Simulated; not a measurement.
# Nd2Si2Ru2, PBE: a self-consistent calculation at fixed positions

Program: an electronic-structure code (development build), plane waves with its own PAW datasets. The cell is disordered. It was generated, and needn't be a real material.

## Input

Lengths are in Å, energies in eV and positions fractional. Keys for the starting density, mixing and convergence are left out.

```yaml
crystal:
  lattice:
    - [5.165822, -0.409118, -0.696927]
    - [-0.517038, 5.305712, 0.338555]
    - [-0.043581, 0.398147, 4.977681]
  atoms:
    - { symbol: Nd, position: [0.740705, 0.639435, 0.640481] }
    - { symbol: Nd, position: [0.104323, 0.307152, 0.392338] }
    - { symbol: Si, position: [0.260857, 0.593183, 0.841556] }
    - { symbol: Si, position: [0.375835, 0.778556, 0.234285] }
    - { symbol: Ru, position: [0.095217, 0.027213, 0.934827] }
    - { symbol: Ru, position: [0.626864, 0.145898, 0.992341] }
kpoints:
  mp_grid: { grid: [4, 4, 4], shift: [0.5, 0.5, 0.5] }
magnetization:
  spin_polarized: false
scf:
  occupations: { method: fermi_dirac }
  lower_state_search: "off"
hamiltonian:
  pseudopotentials: { kind: paw }
  xc: pbe
basis:
  ecutwfc: 420
```

## Result

- Free energy: -27687.0201 eV per cell, -4614.5033 eV per atom (its zero depends on the PAW datasets)
- Energy extrapolated to zero smearing: -27686.4741 eV per cell
- Valence electrons: 68
- k-points at the start of the run: 32
- Spin: not polarised

Electrons near each atom are the smooth valence density's integral over a sphere (radii in Å: Nd 1.40, Si 1.40, Ru 1.40). The spheres may overlap, only waves up to 11 Å⁻¹ are summed, and the values aren't ionic charges.

| Atom | Electrons |
|---|---|
| Nd 1 | 11.70 |
| Nd 2 | 11.68 |
| Si 3 | 3.46 |
| Si 4 | 3.73 |
| Ru 5 | 15.17 |
| Ru 6 | 14.96 |

Long-wave Fourier components of the smooth valence density, as its integral over the cell times exp(-iG·r), in electrons:

| h k l | d, Å | Re | Im |
|---|---|---|---|
| 0 1 0 | 5.215 | 9.19 | -10.6 |
| 1 0 0 | 5.101 | 7.24 | 1.61 |
| 0 0 1 | 4.904 | 12.4 | 6.98 |
| 1 -1 0 | 3.989 | 6.04 | -0.17 |
| 0 1 1 | 3.807 | 14.7 | -7.29 |
| 1 0 -1 | 3.779 | 2.91 | -0.17 |
| 1 -1 -1 | 3.428 | -17.5 | -14.8 |
| 1 1 0 | 3.380 | -0.91 | -5.89 |
| 0 1 -1 | 3.376 | 27.6 | -8.84 |
| 1 0 1 | 3.333 | -10.0 | 0.24 |
| 1 -1 1 | 2.842 | 1.74 | -0.57 |
| 1 1 -1 | 2.790 | 12.2 | 6.07 |
| 1 1 1 | 2.776 | 16.1 | 10.6 |
| 0 2 0 | 2.607 | 0.46 | -13.1 |

This state isn't known to be the ground state.
